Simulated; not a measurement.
# O2Se6Na6P2, r2SCAN: a self-consistent calculation at fixed positions

Program: an electronic-structure code (development build), plane waves with its own PAW datasets. The cell is a known structure type with other elements put in, then strained and with its atoms displaced. It was generated, and needn't be a real material.

## Input

Lengths are in Å, energies in eV and positions fractional. Keys for the starting density, mixing and convergence are left out.

```yaml
crystal:
  lattice:
    - [4.946499, 6.004558, -0.002395]
    - [4.94621, -6.00432, 0.00215]
    - [0.000153, 0.002335, -6.170842]
  atoms:
    - { symbol: O, position: [0.804693, 0.193212, 0.37147] }
    - { symbol: O, position: [0.20881, 0.814464, 0.917935] }
    - { symbol: Se, position: [0.62247, 0.385005, 0.742633] }
    - { symbol: Se, position: [0.378196, 0.624167, 0.226033] }
    - { symbol: Na, position: [0.317612, 0.074184, 0.761101] }
    - { symbol: Na, position: [0.69406, 0.942443, 0.255556] }
    - { symbol: Na, position: [0.904715, 0.680168, 0.752028] }
    - { symbol: Na, position: [0.075527, 0.309449, 0.258717] }
    - { symbol: Se, position: [0.682822, 0.946358, 0.762531] }
    - { symbol: Se, position: [0.314561, 0.05983, 0.259855] }
    - { symbol: Se, position: [0.046091, 0.298304, 0.75943] }
    - { symbol: Se, position: [0.945497, 0.695681, 0.270577] }
    - { symbol: P, position: [0.791014, 0.194076, 0.647213] }
    - { symbol: P, position: [0.201023, 0.768376, 0.140349] }
    - { symbol: Na, position: [0.361658, 0.652295, 0.714086] }
    - { symbol: Na, position: [0.631947, 0.377879, 0.200485] }
kpoints:
  mp_grid: { grid: [3, 3, 3], shift: [0.0, 0.0, 0.5] }
magnetization:
  spin_polarized: false
scf:
  occupations: { method: cold, width: 0.2549 }
  lower_state_search: "off"
hamiltonian:
  pseudopotentials: { kind: paw }
  xc: r2scan
total_charge: 1
basis:
  ecutwfc: 500
```

## Result

- Free energy: -44473.0447 eV per cell, -2779.5653 eV per atom (its zero depends on the PAW datasets)
- Energy extrapolated to zero smearing: -44473.0781 eV per cell
- Valence electrons: 171
- k-points at the start of the run: 14
- Spin: not polarised

Electrons near each atom are the smooth valence density's integral over a sphere (radii in Å: O 0.95, Se 1.40, Na 1.40, P 1.39). The spheres may overlap, only waves up to 11 Å⁻¹ are summed, and the values aren't ionic charges.

| Atom | Electrons |
|---|---|
| O 1 | 5.74 |
| O 2 | 6.04 |
| Se 3 | 15.12 |
| Se 4 | 15.36 |
| Na 5 | 8.27 |
| Na 6 | 8.35 |
| Na 7 | 8.21 |
| Na 8 | 8.28 |
| Se 9 | 15.26 |
| Se 10 | 14.96 |
| Se 11 | 15.18 |
| Se 12 | 15.20 |
| P 13 | 5.77 |
| P 14 | 7.21 |
| Na 15 | 8.24 |
| Na 16 | 8.23 |

Long-wave Fourier components of the smooth valence density, as its integral over the cell times exp(-iG·r), in electrons:

| h k l | d, Å | Re | Im |
|---|---|---|---|
| 1 0 0 | 7.636 | -2.35 | 1.59 |
| 0 1 0 | 7.635 | 0.89 | -0.09 |
| 0 0 1 | 6.171 | 2.45 | -0.90 |
| 1 -1 0 | 6.004 | -15.3 | 0.52 |
| 1 1 0 | 4.946 | 1.07 | -2.52 |
| 1 0 1 | 4.801 | -19.0 | -11.8 |
| 0 1 -1 | 4.800 | -14.7 | 8.45 |
| 0 1 1 | 4.798 | 13.4 | 9.24 |
| 1 0 -1 | 4.798 | 13.3 | -8.55 |
| 1 -1 1 | 4.305 | -9.26 | -5.40 |
| 1 -1 -1 | 4.302 | 7.67 | -5.16 |
| 1 1 1 | 3.860 | 8.20 | -2.90 |
| 1 1 -1 | 3.859 | -1.52 | 0.20 |
| 2 0 0 | 3.818 | -13.6 | 2.87 |

This state isn't known to be the ground state.
